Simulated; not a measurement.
# Y2Li2F8, PBE: a self-consistent calculation at fixed positions

Program: an electronic-structure code (development build), plane waves with its own PAW datasets. The cell is a slab in vacuum. It was generated, and needn't be a real material.

## Input

Lengths are in Å, energies in eV and positions fractional. Keys for the starting density, mixing and convergence are left out.

```yaml
crystal:
  lattice:
    - [6.385959, 0.0, 0.0]
    - [-2.015061, -4.634846, 0.0]
    - [0.0, 0.0, 18.0550056]
  atoms:
    - { symbol: "Y", position: [0.096573, 0.53375, 0.59618677] }
    - { symbol: "Y", position: [0.309145, 0.689626, 0.40381324] }
    - { symbol: Li, position: [0.903608, 0.943027, 0.47004458] }
    - { symbol: Li, position: [0.459349, 0.21696, 0.5380631] }
    - { symbol: F, position: [0.948838, 0.685139, 0.4093499] }
    - { symbol: F, position: [0.518243, 0.405647, 0.43248666] }
    - { symbol: F, position: [0.081009, 0.307237, 0.49454585] }
    - { symbol: F, position: [0.722797, 0.188301, 0.57988891] }
    - { symbol: F, position: [0.414108, 0.507482, 0.595487] }
    - { symbol: F, position: [0.872188, 0.763964, 0.56016304] }
    - { symbol: F, position: [0.274798, 0.830299, 0.5072857] }
    - { symbol: F, position: [0.667698, 0.009966, 0.4181013] }
kpoints:
  mp_grid: { grid: [3, 4, 1], shift: [0.5, 0.0, 0.0] }
magnetization:
  spin_polarized: false
scf:
  occupations: { method: fermi_dirac }
hamiltonian:
  pseudopotentials: { kind: paw }
  xc: pbe
basis:
  ecutwfc: 420
```

## Result

- Free energy: -14588.8900 eV per cell, -1215.7408 eV per atom (its zero depends on the PAW datasets)
- Energy extrapolated to zero smearing: -14588.8900 eV per cell
- Valence electrons: 84
- k-points at the start of the run: 7
- Spin: not polarised

Electrons near each atom are the smooth valence density's integral over a sphere (radii in Å: Y 1.40, Li 1.40, F 0.96). The spheres may overlap, only waves up to 11 Å⁻¹ are summed, and the values aren't ionic charges.

| Atom | Electrons |
|---|---|
| Y 1 | 8.96 |
| Y 2 | 8.83 |
| Li 3 | 4.32 |
| Li 4 | 3.44 |
| F 5 | 6.68 |
| F 6 | 6.65 |
| F 7 | 6.74 |
| F 8 | 6.67 |
| F 9 | 6.71 |
| F 10 | 6.69 |
| F 11 | 6.79 |
| F 12 | 6.68 |

Long-wave Fourier components of the smooth valence density, as the integral over the cell of the density times exp(-iG·r), in electrons:

| h k l | d, Å | Re | Im |
|---|---|---|---|
| 0 0 1 | 18.055 | -74.1 | 0.01 |
| 0 0 2 | 9.027 | 48.3 | -0.01 |
| 0 0 3 | 6.018 | -16.3 | 0.06 |
| 1 0 0 | 5.856 | 2.31 | -4.24 |
| 1 0 1 | 5.571 | -2.24 | 6.85 |
| 1 0 -1 | 5.571 | -2.79 | 0.84 |
| 1 0 2 | 4.913 | 2.82 | -8.31 |
| 1 0 -2 | 4.913 | 3.44 | 2.01 |
| 1 -1 0 | 4.646 | -9.99 | 5.98 |
| 0 1 0 | 4.635 | -11.6 | 9.27 |
| 0 0 4 | 4.514 | -10.8 | -0.23 |
| 1 -1 1 | 4.499 | 6.50 | -4.35 |
| 1 -1 -1 | 4.499 | 9.90 | -5.21 |
| 0 1 1 | 4.489 | 13.9 | -11.8 |

This state isn't known to be the ground state.
